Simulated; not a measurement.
# NiSnTi, PBE: a self-consistent calculation at fixed positions

Program: an electronic-structure code (development build), plane waves with its own PAW datasets. The cell is strained, with displaced atoms. It was generated, and needn't be a real material.

## Input

Lengths are in Å, energies in eV and positions fractional. Keys for the starting density, mixing and convergence are left out.

```yaml
crystal:
  lattice:
    - [0.021401, 2.923182, 2.946238]
    - [2.931583, 0.020187, 2.947452]
    - [2.915633, 2.908446, 0.036137]
  atoms:
    - { symbol: Ni, position: [0.520607, 0.498831, 0.485671] }
    - { symbol: Sn, position: [0.285805, 0.238835, 0.204925] }
    - { symbol: Ti, position: [0.976167, 0.048534, 0.016167] }
kpoints:
  mp_grid: { grid: [5, 5, 5], shift: [0.5, 0.5, 0.0] }
magnetization:
  spin_polarized: false
scf:
  occupations: { method: fermi_dirac }
  lower_state_search: "off"
hamiltonian:
  pseudopotentials: { kind: paw }
  xc: pbe
basis:
  ecutwfc: 420
```

## Result

- Free energy: -14362.0743 eV per cell, -4787.3581 eV per atom (its zero depends on the PAW datasets)
- Energy extrapolated to zero smearing: -14362.0468 eV per cell
- Valence electrons: 44
- k-points at the start of the run: 63
- Spin: not polarised

Electrons near each atom are the smooth valence density's integral over a sphere (radii in Å: Ni 1.38, Sn 1.40, Ti 1.40). The spheres may overlap, only waves up to 11 Å⁻¹ are summed, and the values aren't ionic charges.

| Atom | Electrons |
|---|---|
| Ni 1 | 17.85 |
| Sn 2 | 13.02 |
| Ti 3 | 11.21 |

Long-wave Fourier components of the smooth valence density, as the integral over the cell of the density times exp(-iG·r), in electrons:

| h k l | d, Å | Re | Im |
|---|---|---|---|
| 1 1 1 | 3.397 | -7.87 | 7.35 |
| 0 1 0 | 3.365 | -6.14 | -11.5 |
| 1 0 0 | 3.364 | -8.42 | -5.64 |
| 0 0 1 | 3.341 | -3.89 | -10.7 |
| 1 1 0 | 2.928 | 12.5 | -1.51 |
| 0 1 1 | 2.913 | 12.4 | -4.31 |
| 1 0 1 | 2.906 | 12.5 | -0.65 |
| 1 2 1 | 2.079 | 20.4 | -1.89 |
| 2 1 1 | 2.075 | 21.0 | -2.79 |
| 1 1 2 | 2.059 | 20.3 | 1.01 |
| 1 -1 0 | 2.055 | 20.2 | -0.83 |
| 1 0 -1 | 2.052 | 19.9 | -3.69 |
| 0 1 -1 | 2.050 | 20.9 | -3.04 |
| 2 2 1 | 1.776 | -5.64 | -4.49 |

This state isn't known to be the ground state. Spin polarisation was switched off, and a magnetic state may lie much lower.
